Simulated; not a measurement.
# Tl2Tm2, PBE: a self-consistent calculation at fixed positions

Program: an electronic-structure code (development build), plane waves with its own PAW datasets. The cell matches entry 2310451 of the Crystallography Open Database, at 1.005 times its volume per atom.

## Input

Lengths are in Å, energies in eV and positions fractional. Keys for the starting density, mixing and convergence are left out.

```yaml
crystal:
  lattice:
    - [3.67642128, 0.0, 0.0]
    - [0.0, 7.35284256, 0.0]
    - [0.0, 0.0, 3.67642128]
  atoms:
    - { symbol: Tl, position: [0.0, 0.0, 0.0] }
    - { symbol: Tl, position: [0.0, 0.5, 0.0] }
    - { symbol: Tm, position: [0.5, 0.25, 0.5] }
    - { symbol: Tm, position: [0.5, 0.75, 0.5] }
kpoints:
  mp_grid: { grid: [5, 3, 5], shift: [0.5, 0.5, 0.5] }
magnetization:
  spin_polarized: true
scf:
  occupations: { method: fermi_dirac }
hamiltonian:
  pseudopotentials: { kind: paw }
  xc: pbe
basis:
  ecutwfc: 420
```

## Result

- Free energy: -48713.1179 eV per cell, -12178.2795 eV per atom (its zero depends on the PAW datasets)
- Energy extrapolated to zero smearing: -48712.9006 eV per cell
- Valence electrons: 72
- k-points at the start of the run: 38 (the crystal's symmetry wasn't imposed)
- Spin: collinear
- Total spin moment of the cell: about 2.5 μB

Electrons near each atom are the smooth valence density's integral over a sphere (radii in Å: Tl 1.40, Tm 1.40). The spheres may overlap, only waves up to 11 Å⁻¹ are summed, and the values aren't ionic charges. The spin moments are the program's own, from other spheres that don't overlap.

| Atom | Electrons | Spin moment, μB |
|---|---|---|
| Tl 1 | 11.44 | 0.00 |
| Tl 2 | 11.44 | 0.00 |
| Tm 3 | 20.92 | 1.26 |
| Tm 4 | 20.92 | 1.26 |

Long-wave Fourier components of the smooth valence density, as its integral over the cell times exp(-iG·r), in electrons:

| h k l | d, Å | Re | Im |
|---|---|---|---|
| 0 0 1 | 3.676 | -18.1 | 0.00 |
| 0 2 0 | 3.676 | -18.1 | 0.00 |
| 1 0 0 | 3.676 | -18.1 | 0.00 |
| 0 2 1 | 2.600 | 40.4 | 0.00 |
| 0 2 -1 | 2.600 | 40.4 | 0.00 |
| 1 0 1 | 2.600 | 40.4 | 0.00 |
| 1 0 -1 | 2.600 | 40.4 | 0.00 |
| 1 2 0 | 2.600 | 40.4 | 0.00 |
| 1 -2 0 | 2.600 | 40.4 | 0.00 |
| 1 2 1 | 2.123 | -16.5 | 0.00 |
| 1 2 -1 | 2.123 | -16.5 | 0.00 |
| 1 -2 1 | 2.123 | -16.5 | 0.00 |
| 1 -2 -1 | 2.123 | -16.5 | 0.00 |
| 0 0 2 | 1.838 | 27.6 | 0.00 |

This state isn't known to be the ground state. An open f shell has many self-consistent states, and a run often ends in a higher one.
